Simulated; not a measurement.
# O10V4Li2, PBE: a self-consistent calculation at fixed positions

Program: an electronic-structure code (development build), plane waves with its own PAW datasets. The cell is strained, with displaced atoms. It was generated, and needn't be a real material.

## Input

Lengths are in Å, energies in eV and positions fractional. Keys for the starting density, mixing and convergence are left out.

```yaml
crystal:
  lattice:
    - [-11.465867, -0.003289, -0.022696]
    - [0.007271, 0.034933, 3.689143]
    - [0.005085, 5.130067, 1.892607]
  atoms:
    - { symbol: O, position: [0.87216, 0.966239, 0.079979] }
    - { symbol: O, position: [0.124445, 0.039108, 0.912858] }
    - { symbol: O, position: [0.376472, 0.045148, 0.909806] }
    - { symbol: O, position: [0.624022, 0.971616, 0.100667] }
    - { symbol: V, position: [0.598664, 0.788703, 0.422045] }
    - { symbol: V, position: [0.402048, 0.195476, 0.58824] }
    - { symbol: V, position: [0.097471, 0.201067, 0.586509] }
    - { symbol: V, position: [0.898616, 0.80103, 0.412633] }
    - { symbol: O, position: [0.923266, 0.247035, 0.525288] }
    - { symbol: O, position: [0.07276, 0.759736, 0.474398] }
    - { symbol: O, position: [0.426634, 0.768128, 0.469826] }
    - { symbol: O, position: [0.568721, 0.242194, 0.526722] }
    - { symbol: Li, position: [0.248959, 0.888194, 0.219518] }
    - { symbol: Li, position: [0.750815, 0.109528, 0.784035] }
    - { symbol: O, position: [0.748183, 0.706716, 0.572643] }
    - { symbol: O, position: [0.25251, 0.288101, 0.431322] }
kpoints:
  mp_grid: { grid: [2, 5, 4], shift: [0.5, 0.0, 0.0] }
magnetization:
  spin_polarized: false
scf:
  occupations: { method: fermi_dirac }
  lower_state_search: "off"
hamiltonian:
  pseudopotentials: { kind: paw }
  xc: pbe
basis:
  ecutwfc: 420
```

## Result

- Free energy: -17745.4771 eV per cell, -1109.0923 eV per atom (its zero depends on the PAW datasets)
- Energy extrapolated to zero smearing: -17745.3895 eV per cell
- Valence electrons: 118
- k-points at the start of the run: 20
- Spin: not polarised

Electrons near each atom are the smooth valence density's integral over a sphere (radii in Å: O 0.95, V 1.40, Li 1.40). The spheres may overlap, only waves up to 11 Å⁻¹ are summed, and the values aren't ionic charges.

| Atom | Electrons |
|---|---|
| O 1 | 5.58 |
| O 2 | 5.59 |
| O 3 | 5.62 |
| O 4 | 5.62 |
| V 5 | 13.64 |
| V 6 | 13.64 |
| V 7 | 13.36 |
| V 8 | 13.31 |
| O 9 | 5.71 |
| O 10 | 5.71 |
| O 11 | 5.72 |
| O 12 | 5.74 |
| Li 13 | 2.88 |
| Li 14 | 2.93 |
| O 15 | 5.70 |
| O 16 | 5.68 |

Long-wave Fourier components of the smooth valence density, as its integral over the cell times exp(-iG·r), in electrons:

| h k l | d, Å | Re | Im |
|---|---|---|---|
| 1 0 0 | 11.466 | -0.47 | 0.37 |
| 2 0 0 | 5.733 | 11.7 | 0.57 |
| 0 0 1 | 5.112 | -48.6 | 0.43 |
| 1 0 -1 | 4.670 | -9.04 | -0.26 |
| 1 0 1 | 4.668 | 10.5 | -0.19 |
| 3 0 0 | 3.822 | -1.07 | -0.55 |
| 2 0 -1 | 3.816 | -14.1 | -0.20 |
| 2 0 1 | 3.814 | -14.2 | 0.54 |
| 0 1 1 | 3.491 | 30.0 | -0.74 |
| 0 1 0 | 3.449 | 31.2 | -0.49 |
| 1 -1 -1 | 3.343 | -22.5 | -0.19 |
| 1 1 1 | 3.336 | 23.1 | 0.78 |
| 1 -1 0 | 3.306 | 20.5 | -0.57 |
| 1 1 0 | 3.300 | -20.8 | -0.48 |

This state isn't known to be the ground state.
